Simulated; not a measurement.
# O2Hg, PBE with spin-orbit coupling: a self-consistent calculation at fixed positions

Program: an electronic-structure code (development build), plane waves with its own PAW datasets. The cell is a known structure type with other elements put in, then strained and with its atoms displaced. It was generated, and needn't be a real material.

## Input

Lengths are in Å, energies in eV and positions fractional. Keys for the starting density, mixing and convergence are left out.

```yaml
crystal:
  lattice:
    - [0.026522, 3.082126, -0.037269]
    - [3.147889, 0.026522, -0.006581]
    - [1.599107, 1.621719, -5.656053]
  atoms:
    - { symbol: O, position: [0.384086, 0.35443, 0.263181] }
    - { symbol: O, position: [0.627502, 0.633283, 0.72815] }
    - { symbol: Hg, position: [0.018648, 0.983583, 0.993212] }
kpoints:
  mp_grid: { grid: [6, 6, 3], shift: [0.0, 0.5, 0.0] }
magnetization:
  noncollinear: true
  spin_orbit: true
scf:
  occupations: { method: gaussian, width: 0.0119 }
hamiltonian:
  pseudopotentials: { kind: paw_fr }
  xc: pbe
basis:
  ecutwfc: 420
```

## Result

- Free energy: -14980.1974 eV per cell, -4993.3991 eV per atom (its zero depends on the PAW datasets)
- Energy extrapolated to zero smearing: -14980.1968 eV per cell
- Valence electrons: 32
- k-points at the start of the run: 54
- Spin: spinor wavefunctions, with every site's spin moment under 0.01 μB

Electrons near each atom are the smooth valence density's integral over a sphere (radii in Å: O 0.95, Hg 1.40). The spheres may overlap, only waves up to 11 Å⁻¹ are summed, and the values aren't ionic charges.

| Atom | Electrons |
|---|---|
| O 1 | 5.19 |
| O 2 | 5.20 |
| Hg 3 | 18.24 |

Long-wave Fourier components of the smooth valence density, as its integral over the cell times exp(-iG·r), in electrons:

| h k l | d, Å | Re | Im |
|---|---|---|---|
| 0 0 1 | 5.633 | 15.8 | 0.69 |
| 0 1 1 | 3.034 | 6.37 | 1.42 |
| 0 1 0 | 3.028 | 6.87 | 1.07 |
| 1 0 1 | 2.990 | 7.09 | -0.88 |
| 1 0 0 | 2.954 | 5.99 | -1.21 |
| 0 0 2 | 2.816 | 3.78 | 0.57 |
| 0 1 2 | 2.417 | 15.6 | 2.41 |
| 1 0 2 | 2.410 | 16.1 | -0.21 |
| 0 1 -1 | 2.408 | 16.0 | 0.68 |
| 1 0 -1 | 2.354 | 15.0 | -1.89 |
| 1 1 1 | 2.221 | 15.6 | 0.45 |
| 1 -1 0 | 2.183 | 15.0 | -2.42 |
| 1 1 2 | 2.080 | 7.41 | 0.54 |
| 1 1 0 | 2.052 | 7.75 | -0.12 |

A later search on this cell and these settings reached a state 199 meV per atom lower, so the state above isn't the ground state.
